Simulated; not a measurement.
# Bi4Pd6Se4, r2SCAN: a self-consistent calculation at fixed positions

Program: an electronic-structure code (development build), plane waves with its own PAW datasets. The cell is a known structure type with other elements put in, then strained and with its atoms displaced. It was generated, and needn't be a real material.

## Input

Lengths are in Å, energies in eV and positions fractional. Keys for the starting density, mixing and convergence are left out.

```yaml
crystal:
  lattice:
    - [-4.152194, 4.168133, 4.052418]
    - [4.230013, -4.394283, 4.356387]
    - [4.227948, 4.470038, -4.278567]
  atoms:
    - { symbol: Bi, position: [0.518712, 0.02086, 0.492446] }
    - { symbol: Bi, position: [0.035864, 0.035781, 0.012844] }
    - { symbol: Bi, position: [0.979082, 0.46303, 0.471392] }
    - { symbol: Bi, position: [0.486052, 0.494638, 0.016226] }
    - { symbol: Pd, position: [0.240752, 0.556569, 0.310999] }
    - { symbol: Pd, position: [0.748524, 0.949589, 0.207831] }
    - { symbol: Pd, position: [0.277396, 0.247101, 0.526175] }
    - { symbol: Pd, position: [0.200311, 0.742062, 0.925253] }
    - { symbol: Pd, position: [0.563547, 0.291889, 0.255977] }
    - { symbol: Pd, position: [0.958295, 0.219153, 0.768128] }
    - { symbol: Se, position: [0.962171, 0.515379, 0.034985] }
    - { symbol: Se, position: [0.011914, 0.976404, 0.529367] }
    - { symbol: Se, position: [0.546634, 0.560099, 0.536296] }
    - { symbol: Se, position: [0.491442, 0.016393, 0.979436] }
kpoints:
  mp_grid: { grid: [3, 3, 3], shift: [0.0, 0.0, 0.0] }
magnetization:
  spin_polarized: false
scf:
  occupations: { method: fermi_dirac, width: 0.0141 }
  lower_state_search: "off"
hamiltonian:
  pseudopotentials: { kind: paw }
  xc: r2scan
basis:
  ecutwfc: 500
```

## Result

- Free energy: -113472.9445 eV per cell, -8105.2103 eV per atom (its zero depends on the PAW datasets)
- Energy extrapolated to zero smearing: -113472.9437 eV per cell
- Valence electrons: 232
- k-points at the start of the run: 14
- Spin: not polarised

Electrons near each atom are the smooth valence density's integral over a sphere (radii in Å: Bi 1.40, Pd 1.40, Se 1.40). The spheres may overlap, only waves up to 11 Å⁻¹ are summed, and the values aren't ionic charges.

| Atom | Electrons |
|---|---|
| Bi 1 | 12.78 |
| Bi 2 | 12.75 |
| Bi 3 | 12.92 |
| Bi 4 | 12.73 |
| Pd 5 | 17.72 |
| Pd 6 | 17.41 |
| Pd 7 | 17.49 |
| Pd 8 | 17.58 |
| Pd 9 | 17.95 |
| Pd 10 | 17.63 |
| Se 11 | 15.37 |
| Se 12 | 15.40 |
| Se 13 | 15.31 |
| Se 14 | 15.84 |

Long-wave Fourier components of the smooth valence density, as its integral over the cell times exp(-iG·r), in electrons:

| h k l | d, Å | Re | Im |
|---|---|---|---|
| 0 1 -1 | 6.185 | 4.11 | 9.48 |
| 0 0 1 | 6.096 | -1.85 | -21.0 |
| 0 1 0 | 6.017 | -0.63 | -20.9 |
| 1 -1 0 | 5.984 | -3.96 | 15.6 |
| 1 0 -1 | 5.903 | -4.58 | -19.2 |
| 1 0 0 | 5.864 | 3.56 | -15.5 |
| 1 -1 1 | 4.314 | -32.1 | 0.32 |
| 1 -1 -1 | 4.228 | -29.9 | -9.41 |
| 1 1 -1 | 4.199 | -32.3 | -5.47 |
| 0 1 -2 | 3.570 | 9.40 | 21.8 |
| 1 -2 1 | 3.548 | -12.9 | -25.0 |
| 0 2 -1 | 3.522 | -10.0 | 27.1 |
| 1 1 -2 | 3.497 | -13.3 | -31.4 |
| 1 -2 0 | 3.492 | 15.6 | 19.7 |

This state isn't known to be the ground state.
